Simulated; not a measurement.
# Pd4Sn4Se4, a composed functional: a self-consistent calculation at fixed positions

Program: an electronic-structure code (development build), plane waves with its own PAW datasets. The cell is a known structure type with other elements put in, at an estimated volume. It was generated, and needn't be a real material.

## Input

Lengths are in Å, energies in eV and positions fractional. Keys for the starting density, mixing and convergence are left out.

```yaml
crystal:
  lattice:
    - [6.261616, 0.0, 0.0]
    - [0.0, 6.261616, 0.0]
    - [0.0, 0.0, 6.261616]
  atoms:
    - { symbol: Pd, position: [0.2539, 0.7461, 0.2461] }
    - { symbol: Pd, position: [0.2461, 0.2539, 0.7461] }
    - { symbol: Pd, position: [0.7539, 0.7539, 0.7539] }
    - { symbol: Pd, position: [0.7461, 0.2461, 0.2539] }
    - { symbol: Sn, position: [0.12677, 0.12677, 0.12677] }
    - { symbol: Sn, position: [0.37323, 0.87323, 0.62677] }
    - { symbol: Sn, position: [0.62677, 0.37323, 0.87323] }
    - { symbol: Sn, position: [0.87323, 0.62677, 0.37323] }
    - { symbol: Se, position: [0.63232, 0.86768, 0.13232] }
    - { symbol: Se, position: [0.86768, 0.13232, 0.63232] }
    - { symbol: Se, position: [0.13232, 0.63232, 0.86768] }
    - { symbol: Se, position: [0.36768, 0.36768, 0.36768] }
kpoints:
  mp_grid: { grid: [3, 3, 3], shift: [0.5, 0.5, 0.5] }
magnetization:
  spin_polarized: false
scf:
  occupations: { method: fermi_dirac, width: 0.0206 }
  lower_state_search: "off"
hamiltonian:
  pseudopotentials: { kind: paw }
  xc: { exchange: { b88: 0.4, rpbe: 0.6 }, correlation: lyp }
basis:
  ecutwfc: 420
```

## Result

- Free energy: -73973.1361 eV per cell, -6164.4280 eV per atom (its zero depends on the PAW datasets)
- Energy extrapolated to zero smearing: -73973.1361 eV per cell
- Valence electrons: 192
- k-points at the start of the run: 4
- Spin: not polarised

Electrons near each atom are the smooth valence density's integral over a sphere (radii in Å: Pd 1.40, Sn 1.40, Se 1.40). The spheres may overlap, only waves up to 11 Å⁻¹ are summed, and the values aren't ionic charges.

| Atom | Electrons |
|---|---|
| Pd 1 | 17.49 |
| Pd 2 | 17.49 |
| Pd 3 | 17.49 |
| Pd 4 | 17.49 |
| Sn 5 | 12.34 |
| Sn 6 | 12.34 |
| Sn 7 | 12.34 |
| Sn 8 | 12.34 |
| Se 9 | 15.14 |
| Se 10 | 15.14 |
| Se 11 | 15.14 |
| Se 12 | 15.14 |

Long-wave Fourier components of the smooth valence density, as its integral over the cell times exp(-iG·r), in electrons:

| h k l | d, Å | Re | Im |
|---|---|---|---|
| 0 1 1 | 4.428 | 0.00 | 6.50 |
| 0 1 -1 | 4.428 | 0.00 | 6.50 |
| 1 0 1 | 4.428 | 0.00 | 6.50 |
| 1 0 -1 | 4.428 | 0.00 | -6.50 |
| 1 1 0 | 4.428 | 0.00 | 6.50 |
| 1 -1 0 | 4.428 | 0.00 | 6.50 |
| 1 1 1 | 3.615 | -2.04 | -19.7 |
| 1 1 -1 | 3.615 | -2.04 | 19.7 |
| 1 -1 1 | 3.615 | -2.04 | 19.7 |
| 1 -1 -1 | 3.615 | -2.04 | -19.7 |
| 0 0 2 | 3.131 | -53.1 | 0.00 |
| 0 2 0 | 3.131 | -53.1 | 0.00 |
| 2 0 0 | 3.131 | -53.1 | 0.00 |
| 0 1 2 | 2.800 | 0.00 | -49.3 |

This state isn't known to be the ground state.
